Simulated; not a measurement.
# S6O2N4, a composed functional: a self-consistent calculation at fixed positions

Program: an electronic-structure code (development build), plane waves with its own PAW datasets. The cell is strained, with displaced atoms. It was generated, and needn't be a real material.

## Input

Lengths are in Å, energies in eV and positions fractional. Keys for the starting density, mixing and convergence are left out.

```yaml
crystal:
  lattice:
    - [3.826127, 4.603114, 0.00158]
    - [3.793935, -4.576548, -0.044198]
    - [3.118386, -0.0207, -6.390273]
  atoms:
    - { symbol: S, position: [0.451946, 0.259631, 0.779553] }
    - { symbol: S, position: [0.284309, 0.437057, 0.278292] }
    - { symbol: O, position: [0.20541, 0.178481, 0.004181] }
    - { symbol: O, position: [0.172227, 0.210772, 0.479074] }
    - { symbol: S, position: [0.432581, 0.935793, 0.682149] }
    - { symbol: S, position: [0.947016, 0.45785, 0.174231] }
    - { symbol: "N", position: [0.611086, 0.831447, 0.787478] }
    - { symbol: "N", position: [0.828289, 0.602867, 0.302723] }
    - { symbol: S, position: [0.756413, 0.984634, 0.89613] }
    - { symbol: S, position: [0.982388, 0.744641, 0.404531] }
    - { symbol: "N", position: [0.676098, 0.240314, 0.849058] }
    - { symbol: "N", position: [0.253848, 0.667091, 0.386258] }
kpoints:
  mp_grid: { grid: [3, 4, 3], shift: [0.5, 0.5, 0.5] }
magnetization:
  spin_polarized: false
scf:
  occupations: { method: fermi_dirac, width: 0.0118 }
  lower_state_search: "off"
hamiltonian:
  pseudopotentials: { kind: paw }
  xc: { exchange: { slater: 0.87, pbe: 0.13 }, correlation: pbe }
basis:
  ecutwfc: 420
```

## Result

- Free energy: -7725.6498 eV per cell, -643.8041 eV per atom (its zero depends on the PAW datasets)
- Energy extrapolated to zero smearing: -7725.6498 eV per cell
- Valence electrons: 68
- k-points at the start of the run: 18
- Spin: not polarised

Electrons near each atom are the smooth valence density's integral over a sphere (radii in Å: S 1.32, O 0.95, N 1.02). The spheres may overlap, only waves up to 11 Å⁻¹ are summed, and the values aren't ionic charges.

| Atom | Electrons |
|---|---|
| S 1 | 6.33 |
| S 2 | 6.39 |
| O 3 | 5.52 |
| O 4 | 5.74 |
| S 5 | 5.80 |
| S 6 | 5.86 |
| N 7 | 5.16 |
| N 8 | 5.28 |
| S 9 | 6.08 |
| S 10 | 6.01 |
| N 11 | 5.21 |
| N 12 | 4.83 |

Long-wave Fourier components of the smooth valence density, as its integral over the cell times exp(-iG·r), in electrons:

| h k l | d, Å | Re | Im |
|---|---|---|---|
| 0 0 1 | 6.372 | -1.03 | 0.24 |
| 1 0 0 | 5.507 | 0.32 | -5.08 |
| 0 1 0 | 5.451 | 0.10 | -5.09 |
| 0 1 1 | 5.161 | 11.2 | 10.3 |
| 1 0 1 | 5.161 | -12.2 | -10.4 |
| 1 -1 0 | 4.590 | 0.79 | 0.02 |
| 1 1 1 | 3.790 | -1.19 | 1.24 |
| 1 -1 -1 | 3.742 | 3.27 | 3.78 |
| 1 -1 1 | 3.707 | -2.48 | -0.18 |
| 1 0 -1 | 3.589 | 3.44 | 22.6 |
| 0 1 -1 | 3.558 | -0.79 | -23.2 |
| 1 1 0 | 3.415 | -13.6 | 1.93 |
| 0 1 2 | 3.321 | 3.84 | -7.35 |
| 1 0 2 | 3.308 | 5.69 | -10.1 |

This state isn't known to be the ground state.
